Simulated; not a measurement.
# Ru2Te4, r2SCAN with spin-orbit coupling: a self-consistent calculation at fixed positions

Program: an electronic-structure code (development build), plane waves with its own PAW datasets. The cell is a known structure type with other elements put in, at an estimated volume. It was generated, and needn't be a real material.

## Input

Lengths are in Å, energies in eV and positions fractional. Keys for the starting density, mixing and convergence are left out.

```yaml
crystal:
  lattice:
    - [3.969444, 0.0, 0.0]
    - [0.0, 5.420408, 0.0]
    - [0.0, 0.0, 6.439866]
  atoms:
    - { symbol: Ru, position: [0.0, 0.0, 0.0] }
    - { symbol: Ru, position: [0.5, 0.5, 0.5] }
    - { symbol: Te, position: [0.0, 0.22, 0.36] }
    - { symbol: Te, position: [0.5, 0.28, 0.86] }
    - { symbol: Te, position: [0.0, 0.78, 0.64] }
    - { symbol: Te, position: [0.5, 0.72, 0.14] }
kpoints:
  mp_grid: { grid: [5, 4, 3], shift: [0.0, 0.5, 0.5] }
magnetization:
  noncollinear: true
  spin_orbit: true
scf:
  occupations: { method: fermi_dirac }
hamiltonian:
  pseudopotentials: { kind: paw_fr }
  xc: r2scan
basis:
  ecutwfc: 500
```

## Result

- Free energy: -39704.4541 eV per cell, -6617.4090 eV per atom (its zero depends on the PAW datasets)
- Energy extrapolated to zero smearing: -39704.4489 eV per cell
- Valence electrons: 96
- k-points at the start of the run: 12
- Spin: spinor wavefunctions, with every site's spin moment under 0.01 μB

Electrons near each atom are the smooth valence density's integral over a sphere (radii in Å: Ru 1.40, Te 1.40). The spheres may overlap, only waves up to 11 Å⁻¹ are summed, and the values aren't ionic charges.

| Atom | Electrons |
|---|---|
| Ru 1 | 15.35 |
| Ru 2 | 15.35 |
| Te 3 | 14.20 |
| Te 4 | 14.20 |
| Te 5 | 14.20 |
| Te 6 | 14.20 |

Long-wave Fourier components of the smooth valence density, as its integral over the cell times exp(-iG·r), in electrons:

| h k l | d, Å | Re | Im |
|---|---|---|---|
| 0 1 1 | 4.147 | 18.8 | 0.00 |
| 0 1 -1 | 4.147 | 18.8 | 0.00 |
| 1 0 1 | 3.379 | -4.81 | 0.00 |
| 1 0 -1 | 3.379 | -4.81 | 0.00 |
| 0 0 2 | 3.220 | 13.3 | 0.00 |
| 1 1 0 | 3.203 | 28.0 | 0.00 |
| 1 -1 0 | 3.203 | 28.0 | 0.00 |
| 1 1 1 | 2.868 | -27.1 | 0.00 |
| 1 1 -1 | 2.868 | 27.1 | 0.00 |
| 1 -1 1 | 2.868 | 27.1 | 0.00 |
| 1 -1 -1 | 2.868 | -27.1 | 0.00 |
| 0 1 2 | 2.768 | 33.6 | 0.00 |
| 0 1 -2 | 2.768 | -33.6 | 0.00 |
| 0 2 0 | 2.710 | -14.3 | 0.00 |

This state isn't known to be the ground state.
